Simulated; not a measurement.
# Ni4Cr4P4, BLYP: a self-consistent calculation at fixed positions

Program: an electronic-structure code (development build), plane waves with its own PAW datasets. The cell is a known structure type with other elements put in, at an estimated volume. It was generated, and needn't be a real material.

## Input

Lengths are in Å, energies in eV and positions fractional. Keys for the starting density, mixing and convergence are left out.

```yaml
crystal:
  lattice:
    - [5.812192, 0.0, 0.0]
    - [0.0, 3.556268, 0.0]
    - [0.0, 0.0, 6.634249]
  atoms:
    - { symbol: Ni, position: [0.1448, 0.25, 0.5613] }
    - { symbol: Ni, position: [0.3552, 0.75, 0.0613] }
    - { symbol: Ni, position: [0.6448, 0.25, 0.9387] }
    - { symbol: Ni, position: [0.8552, 0.75, 0.4387] }
    - { symbol: Cr, position: [0.0272, 0.25, 0.1715] }
    - { symbol: Cr, position: [0.4728, 0.75, 0.6715] }
    - { symbol: Cr, position: [0.5272, 0.25, 0.3285] }
    - { symbol: Cr, position: [0.9728, 0.75, 0.8285] }
    - { symbol: P, position: [0.7667, 0.25, 0.6237] }
    - { symbol: P, position: [0.7333, 0.75, 0.1237] }
    - { symbol: P, position: [0.2667, 0.25, 0.8763] }
    - { symbol: P, position: [0.2333, 0.75, 0.3763] }
kpoints:
  mp_grid: { grid: [3, 5, 3], shift: [0.5, 0.0, 0.0] }
magnetization:
  spin_polarized: false
scf:
  occupations: { method: gaussian, width: 0.1454 }
  lower_state_search: "off"
hamiltonian:
  pseudopotentials: { kind: paw }
  xc: blyp
basis:
  ecutwfc: 420
```

## Result

- Free energy: -39973.3770 eV per cell, -3331.1147 eV per atom (its zero depends on the PAW datasets)
- Energy extrapolated to zero smearing: -39973.2815 eV per cell
- Valence electrons: 148
- k-points at the start of the run: 12
- Spin: not polarised

Electrons near each atom are the smooth valence density's integral over a sphere (radii in Å: Ni 1.38, Cr 1.40, P 1.39). The spheres may overlap, only waves up to 11 Å⁻¹ are summed, and the values aren't ionic charges.

| Atom | Electrons |
|---|---|
| Ni 1 | 18.47 |
| Ni 2 | 18.47 |
| Ni 3 | 18.47 |
| Ni 4 | 18.47 |
| Cr 5 | 13.64 |
| Cr 6 | 13.64 |
| Cr 7 | 13.64 |
| Cr 8 | 13.64 |
| P 9 | 5.41 |
| P 10 | 5.41 |
| P 11 | 5.41 |
| P 12 | 5.41 |

Long-wave Fourier components of the smooth valence density, as its integral over the cell times exp(-iG·r), in electrons:

| h k l | d, Å | Re | Im |
|---|---|---|---|
| 1 0 1 | 4.372 | -15.1 | 0.00 |
| 1 0 -1 | 4.372 | -15.1 | 0.00 |
| 0 0 2 | 3.317 | 19.1 | 0.00 |
| 0 1 1 | 3.134 | -7.68 | 0.00 |
| 0 1 -1 | 3.134 | 7.68 | 0.00 |
| 2 0 0 | 2.906 | 14.9 | 0.00 |
| 1 0 2 | 2.881 | -28.1 | 0.00 |
| 1 0 -2 | 2.881 | 28.1 | 0.00 |
| 1 1 1 | 2.759 | 31.1 | 0.00 |
| 1 1 -1 | 2.759 | 31.1 | 0.00 |
| 1 -1 1 | 2.759 | -31.1 | 0.00 |
| 1 -1 -1 | 2.759 | -31.1 | 0.00 |
| 2 0 1 | 2.662 | 7.72 | 0.00 |
| 2 0 -1 | 2.662 | -7.72 | 0.00 |

This state isn't known to be the ground state.
